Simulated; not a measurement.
# Ba2Sb4, a composed functional: a self-consistent calculation at fixed positions

Program: an electronic-structure code (development build), plane waves with its own PAW datasets. The cell is strained, with displaced atoms. It was generated, and needn't be a real material.

## Input

Lengths are in Å, energies in eV and positions fractional. Keys for the starting density, mixing and convergence are left out.

```yaml
crystal:
  lattice:
    - [5.159925, -0.1538, 0.009837]
    - [-0.129437, 4.405777, 0.072894]
    - [-1.865443, 0.210724, 9.454213]
  atoms:
    - { symbol: Ba, position: [0.455751, 0.210931, 0.291193] }
    - { symbol: Ba, position: [0.551579, 0.789792, 0.714499] }
    - { symbol: Sb, position: [0.858021, 0.260625, 0.048646] }
    - { symbol: Sb, position: [0.156666, 0.757256, 0.9864] }
    - { symbol: Sb, position: [0.024894, 0.255427, 0.582997] }
    - { symbol: Sb, position: [0.94518, 0.763121, 0.405088] }
kpoints:
  mp_grid: { grid: [4, 4, 2], shift: [0.0, 0.0, 0.0] }
magnetization:
  spin_polarized: false
scf:
  occupations: { method: cold, width: 0.0759 }
  lower_state_search: "off"
hamiltonian:
  pseudopotentials: { kind: paw }
  xc: { exchange: r2scan, correlation: pbesol }
basis:
  ecutwfc: 500
```

## Result

- Free energy: -37987.9268 eV per cell, -6331.3211 eV per atom (its zero depends on the PAW datasets)
- Energy extrapolated to zero smearing: -37987.9266 eV per cell
- Valence electrons: 80
- k-points at the start of the run: 20
- Spin: not polarised

Electrons near each atom are the smooth valence density's integral over a sphere (radii in Å: Ba 1.40, Sb 1.40). The spheres may overlap, only waves up to 11 Å⁻¹ are summed, and the values aren't ionic charges.

| Atom | Electrons |
|---|---|
| Ba 1 | 7.39 |
| Ba 2 | 7.34 |
| Sb 3 | 13.13 |
| Sb 4 | 13.12 |
| Sb 5 | 13.21 |
| Sb 6 | 13.21 |

Long-wave Fourier components of the smooth valence density, as the integral over the cell of the density times exp(-iG·r), in electrons:

| h k l | d, Å | Re | Im |
|---|---|---|---|
| 0 0 1 | 9.454 | -0.52 | -3.88 |
| 1 0 0 | 5.059 | 25.5 | 1.81 |
| 1 0 -1 | 4.862 | -6.25 | -0.74 |
| 0 0 2 | 4.727 | 20.8 | -3.58 |
| 0 1 0 | 4.398 | 3.17 | -0.07 |
| 1 0 1 | 4.145 | 0.29 | -4.46 |
| 0 1 1 | 4.039 | -3.58 | 0.73 |
| 0 1 -1 | 3.938 | 0.99 | 1.53 |
| 1 0 -2 | 3.837 | 25.5 | 1.24 |
| 1 -1 0 | 3.408 | -10.3 | 0.64 |
| 1 -1 -1 | 3.376 | -4.43 | -1.54 |
| 0 1 2 | 3.274 | -22.5 | 1.70 |
| 1 1 0 | 3.237 | 6.94 | -1.61 |
| 0 1 -2 | 3.168 | 18.8 | -1.29 |

This state isn't known to be the ground state.
